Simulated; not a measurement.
# CoLaO3, r2SCAN: a self-consistent calculation at fixed positions

Program: an electronic-structure code (development build), plane waves with its own PAW datasets. The cell is a known structure type with other elements put in, then strained and with its atoms displaced. It was generated, and needn't be a real material.

## Input

Lengths are in Å, energies in eV and positions fractional. Keys for the starting density, mixing and convergence are left out.

```yaml
crystal:
  lattice:
    - [3.709645, -0.076805, 0.101738]
    - [-0.076805, 3.493366, -0.081494]
    - [0.10583, -0.084771, 4.039817]
  atoms:
    - { symbol: Co, position: [0.924362, 0.024434, 0.041261] }
    - { symbol: La, position: [0.501706, 0.512088, 0.541418] }
    - { symbol: O, position: [0.012576, 0.943251, 0.459354] }
    - { symbol: O, position: [0.49722, 0.00883, 0.979935] }
    - { symbol: O, position: [0.978161, 0.45587, 0.990115] }
kpoints:
  mp_grid: { grid: [5, 5, 5], shift: [0.0, 0.0, 0.5] }
magnetization:
  spin_polarized: false
scf:
  occupations: { method: fermi_dirac, width: 0.0241 }
  lower_state_search: "off"
hamiltonian:
  pseudopotentials: { kind: paw }
  xc: r2scan
basis:
  ecutwfc: 500
```

## Result

- Free energy: -13103.8370 eV per cell, -2620.7674 eV per atom (its zero depends on the PAW datasets)
- Energy extrapolated to zero smearing: -13103.8370 eV per cell
- Valence electrons: 46
- k-points at the start of the run: 63
- Spin: not polarised

Electrons near each atom are the smooth valence density's integral over a sphere (radii in Å: Co 1.39, La 1.40, O 0.95). The spheres may overlap, only waves up to 11 Å⁻¹ are summed, and the values aren't ionic charges.

| Atom | Electrons |
|---|---|
| Co 1 | 19.68 |
| La 2 | 8.29 |
| O 3 | 5.80 |
| O 4 | 5.93 |
| O 5 | 6.02 |

Long-wave Fourier components of the smooth valence density, as the integral over the cell of the density times exp(-iG·r), in electrons:

| h k l | d, Å | Re | Im |
|---|---|---|---|
| 0 0 1 | 4.032 | 13.1 | -2.38 |
| 1 0 0 | 3.703 | 11.6 | 6.51 |
| 0 1 0 | 3.489 | 12.9 | -1.54 |
| 1 0 1 | 2.801 | 10.9 | 1.09 |
| 0 1 -1 | 2.696 | 10.8 | -0.20 |
| 1 0 -1 | 2.659 | 7.80 | 10.8 |
| 1 -1 0 | 2.593 | 7.94 | 5.55 |
| 0 1 1 | 2.584 | 10.2 | -9.02 |
| 1 1 0 | 2.489 | 9.65 | 2.99 |
| 1 -1 1 | 2.252 | -2.78 | 4.48 |
| 1 1 1 | 2.122 | -0.70 | -2.32 |
| 1 -1 -1 | 2.116 | -4.46 | 10.2 |
| 1 1 -1 | 2.114 | -2.98 | 4.61 |
| 0 0 2 | 2.016 | 18.4 | -2.84 |

This state isn't known to be the ground state. Spin polarisation was switched off, and a magnetic state may lie much lower.
